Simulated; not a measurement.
# Zn2AgAu, r2SCAN with spin-orbit coupling: a self-consistent calculation at fixed positions

Program: an electronic-structure code (development build), plane waves with its own PAW datasets. The cell is strained, with displaced atoms. It was generated, and needn't be a real material.

## Input

Lengths are in Å, energies in eV and positions fractional. Keys for the starting density, mixing and convergence are left out.

```yaml
crystal:
  lattice:
    - [0.013804, 3.113684, 3.102501]
    - [3.15213, -0.001186, 3.117491]
    - [3.155141, 3.131685, -0.004197]
  atoms:
    - { symbol: Zn, position: [0.271324, 0.304556, 0.273031] }
    - { symbol: Zn, position: [0.80895, 0.748447, 0.731393] }
    - { symbol: Ag, position: [0.007072, 0.978549, 0.97297] }
    - { symbol: Au, position: [0.518251, 0.449067, 0.45986] }
kpoints:
  mp_grid: { grid: [5, 5, 5], shift: [0.5, 0.5, 0.0] }
magnetization:
  noncollinear: true
  spin_orbit: true
scf:
  occupations: { method: fermi_dirac }
hamiltonian:
  pseudopotentials: { kind: paw_fr }
  xc: r2scan
basis:
  ecutwfc: 500
```

## Result

- Free energy: -27380.7238 eV per cell, -6845.1809 eV per atom (its zero depends on the PAW datasets)
- Energy extrapolated to zero smearing: -27380.7086 eV per cell
- Valence electrons: 62
- k-points at the start of the run: 63
- Spin: spinor wavefunctions, with every site's spin moment under 0.01 μB

Electrons near each atom are the smooth valence density's integral over a sphere (radii in Å: Zn 1.40, Ag 1.40, Au 1.40). The spheres may overlap, only waves up to 11 Å⁻¹ are summed, and the values aren't ionic charges.

| Atom | Electrons |
|---|---|
| Zn 1 | 11.93 |
| Zn 2 | 11.48 |
| Ag 3 | 18.29 |
| Au 4 | 18.25 |

Long-wave Fourier components of the smooth valence density, as the integral over the cell of the density times exp(-iG·r), in electrons:

| h k l | d, Å | Re | Im |
|---|---|---|---|
| 0 0 1 | 3.621 | -1.50 | -0.93 |
| 0 1 0 | 3.616 | -1.95 | -1.79 |
| 1 1 1 | 3.614 | 4.76 | -3.80 |
| 1 0 0 | 3.593 | 2.88 | 0.36 |
| 0 1 1 | 3.147 | 6.48 | 13.6 |
| 1 0 1 | 3.123 | 8.29 | 7.89 |
| 1 1 0 | 3.112 | 9.06 | 10.7 |
| 1 1 2 | 2.223 | 26.7 | 3.68 |
| 1 2 1 | 2.216 | 25.2 | 2.15 |
| 0 1 -1 | 2.211 | 31.3 | -1.88 |
| 1 -1 0 | 2.211 | 29.9 | -6.27 |
| 1 0 -1 | 2.209 | 29.9 | -8.11 |
| 2 1 1 | 2.198 | 27.4 | -3.91 |
| 1 2 2 | 1.898 | -1.49 | 2.05 |

This state isn't known to be the ground state.
